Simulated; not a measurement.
# F12K2Nb2, PBE: a self-consistent calculation at fixed positions

Program: an electronic-structure code (development build), plane waves with its own PAW datasets. The cell is strained, with displaced atoms. It was generated, and needn't be a real material.

## Input

Lengths are in Å, energies in eV and positions fractional. Keys for the starting density, mixing and convergence are left out.

```yaml
crystal:
  lattice:
    - [5.108023, -0.114824, -0.096599]
    - [-0.114824, 5.409885, 0.068236]
    - [-0.187416, 0.132388, 10.616503]
  atoms:
    - { symbol: F, position: [0.30884, 0.120762, 0.111978] }
    - { symbol: F, position: [0.091395, 0.710065, 0.902231] }
    - { symbol: F, position: [0.723361, 0.835088, 0.093693] }
    - { symbol: F, position: [0.833188, 0.259365, 0.893287] }
    - { symbol: F, position: [0.687734, 0.109664, 0.597533] }
    - { symbol: F, position: [0.844369, 0.76818, 0.396279] }
    - { symbol: F, position: [0.266687, 0.843519, 0.618896] }
    - { symbol: F, position: [0.128622, 0.278145, 0.379165] }
    - { symbol: F, position: [0.284823, 0.705034, 0.251812] }
    - { symbol: F, position: [0.712374, 0.715226, 0.751547] }
    - { symbol: F, position: [0.687932, 0.320434, 0.257068] }
    - { symbol: F, position: [0.342421, 0.265323, 0.781907] }
    - { symbol: K, position: [0.483687, 0.47078, 0.009588] }
    - { symbol: K, position: [0.507922, 0.461314, 0.511368] }
    - { symbol: Nb, position: [0.002346, 0.016068, 0.261305] }
    - { symbol: Nb, position: [0.034484, 0.010857, 0.762494] }
kpoints:
  mp_grid: { grid: [4, 4, 2], shift: [0.0, 0.0, 0.0] }
magnetization:
  spin_polarized: false
scf:
  occupations: { method: fermi_dirac }
  lower_state_search: "off"
hamiltonian:
  pseudopotentials: { kind: paw }
  xc: pbe
basis:
  ecutwfc: 420
```

## Result

- Free energy: -21885.8564 eV per cell, -1367.8660 eV per atom (its zero depends on the PAW datasets)
- Energy extrapolated to zero smearing: -21885.8557 eV per cell
- Valence electrons: 128
- k-points at the start of the run: 20
- Spin: not polarised

Electrons near each atom are the smooth valence density's integral over a sphere (radii in Å: F 0.96, K 1.40, Nb 1.40). The spheres may overlap, only waves up to 11 Å⁻¹ are summed, and the values aren't ionic charges.

| Atom | Electrons |
|---|---|
| F 1 | 6.59 |
| F 2 | 6.57 |
| F 3 | 6.56 |
| F 4 | 6.58 |
| F 5 | 6.59 |
| F 6 | 6.60 |
| F 7 | 6.58 |
| F 8 | 6.64 |
| F 9 | 6.57 |
| F 10 | 6.58 |
| F 11 | 6.57 |
| F 12 | 6.61 |
| K 13 | 7.89 |
| K 14 | 7.87 |
| Nb 15 | 10.65 |
| Nb 16 | 10.59 |

Long-wave Fourier components of the smooth valence density, as its integral over the cell times exp(-iG·r), in electrons:

| h k l | d, Å | Re | Im |
|---|---|---|---|
| 0 0 1 | 10.609 | 2.09 | -0.39 |
| 0 1 0 | 5.405 | 13.1 | -1.98 |
| 0 0 2 | 5.304 | -18.6 | 4.45 |
| 1 0 0 | 5.102 | 5.85 | 0.94 |
| 0 1 1 | 4.863 | -2.89 | 1.78 |
| 0 1 -1 | 4.770 | -0.71 | -2.53 |
| 1 0 -1 | 4.663 | 0.70 | 0.02 |
| 1 0 1 | 4.535 | -0.35 | -2.51 |
| 0 1 2 | 3.832 | -12.8 | -13.6 |
| 1 -1 0 | 3.792 | 24.7 | -7.99 |
| 1 0 -2 | 3.745 | -15.7 | -18.9 |
| 0 1 -2 | 3.741 | -22.7 | 14.0 |
| 1 1 0 | 3.633 | 21.1 | 5.48 |
| 1 -1 -1 | 3.621 | -3.13 | -1.41 |

This state isn't known to be the ground state.
